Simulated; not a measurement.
# Pd, r2SCAN: a self-consistent calculation at fixed positions

Program: an electronic-structure code (development build), plane waves with its own PAW datasets. The cell is a known structure type with other elements put in, then strained and with its atoms displaced. It was generated, and needn't be a real material.

## Input

Lengths are in Å, energies in eV and positions fractional. Keys for the starting density, mixing and convergence are left out.

```yaml
crystal:
  lattice:
    - [-0.030846, 1.856357, 1.901093]
    - [1.820366, -0.008171, 1.878419]
    - [1.845142, 1.858458, -0.032947]
  atoms:
    - { symbol: Pd, position: [0.995841, 0.022373, 0.984972] }
kpoints:
  mp_grid: { grid: [8, 8, 8], shift: [0.5, 0.0, 0.5] }
magnetization:
  spin_polarized: false
scf:
  occupations: { method: fermi_dirac, width: 0.1079 }
  lower_state_search: "off"
hamiltonian:
  pseudopotentials: { kind: paw }
  xc: r2scan
basis:
  ecutwfc: 500
```

## Result

- Free energy: -6985.6068 eV per cell, -6985.6068 eV per atom (its zero depends on the PAW datasets)
- Energy extrapolated to zero smearing: -6985.5775 eV per cell
- Valence electrons: 18
- k-points at the start of the run: 256
- Spin: not polarised

Electrons near each atom are the smooth valence density's integral over a sphere (radii in Å: Pd 1.40). The spheres may overlap, only waves up to 11 Å⁻¹ are summed, and the values aren't ionic charges.

| Atom | Electrons |
|---|---|
| Pd 1 | 17.67 |

Long-wave Fourier components of the smooth valence density, as its integral over the cell times exp(-iG·r), in electrons:

| h k l | d, Å | Re | Im |
|---|---|---|---|
| 0 0 1 | 2.183 | 8.34 | 0.79 |
| 1 0 0 | 2.181 | 8.36 | 0.22 |
| 0 1 0 | 2.146 | 8.11 | -1.15 |
| 1 1 1 | 2.133 | 8.12 | -0.16 |
| 1 1 0 | 1.906 | 6.82 | -0.78 |
| 1 0 1 | 1.861 | 6.55 | 0.79 |
| 0 1 1 | 1.848 | 6.52 | -0.30 |
| 1 0 -1 | 1.347 | 3.09 | -0.21 |
| 0 1 -1 | 1.335 | 2.94 | -0.70 |
| 2 1 1 | 1.328 | 2.97 | 0.02 |
| 1 -1 0 | 1.313 | 2.82 | 0.47 |
| 1 1 2 | 1.309 | 2.82 | 0.21 |
| 1 2 1 | 1.307 | 2.78 | -0.45 |
| 1 1 -1 | 1.154 | 1.67 | -0.35 |

This state isn't known to be the ground state.
